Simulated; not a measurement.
# Ca2Re2I2, PBE0: a self-consistent calculation at fixed positions

Program: an electronic-structure code (development build), plane waves with its own PAW datasets. The cell is a known structure type with other elements put in, at an estimated volume. It was generated, and needn't be a real material.

## Input

Lengths are in Å, energies in eV and positions fractional. Keys for the starting density, mixing and convergence are left out.

```yaml
crystal:
  lattice:
    - [4.791089, 0.0, 0.0]
    - [0.0, 4.791089, 0.0]
    - [0.0, 0.0, 7.806854]
  atoms:
    - { symbol: Ca, position: [0.0, 0.5, 0.19] }
    - { symbol: Ca, position: [0.5, 0.0, 0.81] }
    - { symbol: Re, position: [0.0, 0.0, 0.0] }
    - { symbol: Re, position: [0.5, 0.5, 0.0] }
    - { symbol: I, position: [0.0, 0.5, 0.68] }
    - { symbol: I, position: [0.5, 0.0, 0.32] }
kpoints:
  mp_grid: { grid: [2, 2, 1], shift: [0, 0, 0] }
magnetization:
  spin_polarized: false
scf:
  occupations: { method: fermi_dirac }
hamiltonian:
  pseudopotentials: { kind: paw }
  xc: pbe0
basis:
  ecutwfc: 420
```

## Result

The hybrid ran on the mesh above. Its free energy and density were then corrected to a 4×4×3 mesh, by adding the change that a PBE run showed between the two meshes.

- Free energy: -40392.9074 eV per cell, -6732.1512 eV per atom (its zero depends on the PAW datasets)
- Valence electrons: 84
- k-points at the start of the run: 3
- Spin: not polarised

Electrons near each atom are the smooth valence density's integral over a sphere (radii in Å: Ca 1.40, Re 1.40, I 1.40). The spheres may overlap, only waves up to 11 Å⁻¹ are summed, and the values aren't ionic charges.

| Atom | Electrons |
|---|---|
| Ca 1 | 8.68 |
| Ca 2 | 8.68 |
| Re 3 | 13.36 |
| Re 4 | 13.36 |
| I 5 | 15.01 |
| I 6 | 15.01 |

Long-wave Fourier components of the smooth valence density, as its integral over the cell times exp(-iG·r), in electrons:

| h k l | d, Å | Re | Im |
|---|---|---|---|
| 0 0 1 | 7.807 | 20.7 | 0.00 |
| 0 1 1 | 4.083 | 0.00 | -9.76 |
| 0 1 -1 | 4.083 | 0.00 | 9.76 |
| 1 0 1 | 4.083 | 0.00 | 9.76 |
| 1 0 -1 | 4.083 | 0.00 | -9.76 |
| 0 0 2 | 3.903 | -4.38 | 0.00 |
| 1 1 0 | 3.388 | -16.1 | 0.00 |
| 1 -1 0 | 3.388 | -16.1 | 0.00 |
| 1 1 1 | 3.108 | 21.4 | 0.00 |
| 1 1 -1 | 3.108 | 21.4 | 0.00 |
| 1 -1 1 | 3.108 | 21.4 | 0.00 |
| 1 -1 -1 | 3.108 | 21.4 | 0.00 |
| 0 1 2 | 3.026 | 0.00 | 23.6 |
| 0 1 -2 | 3.026 | 0.00 | -23.6 |

A later search on this cell and these settings reached a state 88 meV per atom lower, so the state above isn't the ground state.
